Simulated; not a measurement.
# B4Mo4Sb2, PBE: a self-consistent calculation at fixed positions

Program: an electronic-structure code (development build), plane waves with its own PAW datasets. The cell is a known structure type with other elements put in, then strained and with its atoms displaced. It was generated, and needn't be a real material.

## Input

Lengths are in Å, energies in eV and positions fractional. Keys for the starting density, mixing and convergence are left out.

```yaml
crystal:
  lattice:
    - [5.969086, 0.079663, 0.042044]
    - [0.038947, 2.766818, -0.015416]
    - [-2.226052, -0.074167, 7.820785]
  atoms:
    - { symbol: B, position: [0.289695, 0.233059, 0.992188] }
    - { symbol: B, position: [0.719377, 0.75704, 0.007838] }
    - { symbol: Mo, position: [0.661325, 0.227713, 0.494238] }
    - { symbol: Mo, position: [0.33059, 0.747065, 0.528109] }
    - { symbol: Sb, position: [0.985423, 0.229146, 0.336595] }
    - { symbol: Sb, position: [0.004812, 0.755066, 0.66118] }
    - { symbol: B, position: [0.532029, 0.262854, 0.697396] }
    - { symbol: B, position: [0.478633, 0.744833, 0.308717] }
    - { symbol: Mo, position: [0.893748, 0.245845, 0.879243] }
    - { symbol: Mo, position: [0.115319, 0.723771, 0.114446] }
kpoints:
  mp_grid: { grid: [3, 6, 3], shift: [0.0, 0.5, 0.5] }
magnetization:
  spin_polarized: false
scf:
  occupations: { method: fermi_dirac }
  lower_state_search: "off"
hamiltonian:
  pseudopotentials: { kind: paw }
  xc: pbe
basis:
  ecutwfc: 420
```

## Result

- Free energy: -33401.3150 eV per cell, -3340.1315 eV per atom (its zero depends on the PAW datasets)
- Energy extrapolated to zero smearing: -33401.2217 eV per cell
- Valence electrons: 98
- k-points at the start of the run: 27
- Spin: not polarised

Electrons near each atom are the smooth valence density's integral over a sphere (radii in Å: B 1.15, Mo 1.40, Sb 1.40). The spheres may overlap, only waves up to 11 Å⁻¹ are summed, and the values aren't ionic charges.

| Atom | Electrons |
|---|---|
| B 1 | 2.65 |
| B 2 | 2.61 |
| Mo 3 | 13.88 |
| Mo 4 | 13.76 |
| Sb 5 | 13.80 |
| Sb 6 | 14.03 |
| B 7 | 3.18 |
| B 8 | 2.92 |
| Mo 9 | 13.74 |
| Mo 10 | 13.65 |

Long-wave Fourier components of the smooth valence density, as its integral over the cell times exp(-iG·r), in electrons:

| h k l | d, Å | Re | Im |
|---|---|---|---|
| 0 0 1 | 7.836 | -17.3 | 2.10 |
| 1 0 0 | 5.751 | 25.5 | 0.15 |
| 1 0 -1 | 5.370 | 19.3 | -0.55 |
| 1 0 1 | 4.140 | 4.61 | -0.99 |
| 0 0 2 | 3.918 | 11.9 | -2.66 |
| 1 0 -2 | 3.734 | 0.63 | -2.00 |
| 2 0 -1 | 2.968 | 6.07 | -0.24 |
| 1 0 2 | 2.898 | -25.4 | 0.56 |
| 2 0 0 | 2.876 | 12.5 | 0.48 |
| 0 1 0 | 2.766 | 1.26 | -0.03 |
| 2 0 -2 | 2.685 | -3.70 | -3.16 |
| 1 0 -3 | 2.660 | 16.5 | 0.74 |
| 0 1 -1 | 2.618 | 1.86 | -0.05 |
| 0 0 3 | 2.612 | -0.82 | 2.39 |

This state isn't known to be the ground state.
